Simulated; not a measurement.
# La2Ni2O4, a composed functional: a self-consistent calculation at fixed positions

Program: an electronic-structure code (development build), plane waves with its own PAW datasets. The cell is a known structure type with other elements put in, at an estimated volume. It was generated, and needn't be a real material.

## Input

Lengths are in Å, energies in eV and positions fractional. Keys for the starting density, mixing and convergence are left out.

```yaml
crystal:
  lattice:
    - [3.5684883, 0.0, 0.0]
    - [1.78424415, -8.1524157, 0.0]
    - [0.0, 0.0, -3.90132145]
  atoms:
    - { symbol: La, position: [0.331, 0.338, 0.75] }
    - { symbol: La, position: [0.669, 0.662, 0.25] }
    - { symbol: Ni, position: [0.061, 0.878, 0.75] }
    - { symbol: Ni, position: [0.939, 0.122, 0.25] }
    - { symbol: O, position: [0.945, 0.11, 0.75] }
    - { symbol: O, position: [0.055, 0.89, 0.25] }
    - { symbol: O, position: [0.181, 0.638, 0.75] }
    - { symbol: O, position: [0.819, 0.362, 0.25] }
kpoints:
  mp_grid: { grid: [5, 3, 5], shift: [0.0, 0.0, 0.5] }
magnetization:
  spin_polarized: false
scf:
  occupations: { method: fermi_dirac, width: 0.0191 }
  lower_state_search: "off"
hamiltonian:
  pseudopotentials: { kind: paw }
  xc: { exchange: { slater: 0.6, pbe: 0.4 }, correlation: lyp }
basis:
  ecutwfc: 420
```

## Result

- Free energy: -25997.9450 eV per cell, -3249.7431 eV per atom (its zero depends on the PAW datasets)
- Energy extrapolated to zero smearing: -25997.9436 eV per cell
- Valence electrons: 82
- k-points at the start of the run: 24
- Spin: not polarised

Electrons near each atom are the smooth valence density's integral over a sphere (radii in Å: La 1.40, Ni 1.38, O 0.95). The spheres may overlap, only waves up to 11 Å⁻¹ are summed, and the values aren't ionic charges.

| Atom | Electrons |
|---|---|
| La 1 | 8.26 |
| La 2 | 8.26 |
| Ni 3 | 18.21 |
| Ni 4 | 18.21 |
| O 5 | 5.67 |
| O 6 | 5.67 |
| O 7 | 5.64 |
| O 8 | 5.64 |

Long-wave Fourier components of the smooth valence density, as its integral over the cell times exp(-iG·r), in electrons:

| h k l | d, Å | Re | Im |
|---|---|---|---|
| 0 1 0 | 8.152 | 16.5 | 0.00 |
| 0 2 0 | 4.076 | -4.08 | 0.00 |
| 0 1 1 | 3.519 | -12.7 | 0.00 |
| 0 1 -1 | 3.519 | 12.7 | 0.00 |
| 1 0 0 | 3.486 | 34.9 | 0.00 |
| 1 1 0 | 3.486 | 34.9 | 0.00 |
| 1 2 0 | 2.983 | 14.8 | 0.00 |
| 1 -1 0 | 2.983 | 14.8 | 0.00 |
| 0 2 1 | 2.818 | -15.9 | 0.00 |
| 0 2 -1 | 2.818 | 15.9 | 0.00 |
| 0 3 0 | 2.717 | -7.53 | 0.00 |
| 1 0 1 | 2.599 | 19.4 | 0.00 |
| 1 0 -1 | 2.599 | -19.4 | 0.00 |
| 1 1 1 | 2.599 | -19.4 | 0.00 |

This state isn't known to be the ground state.
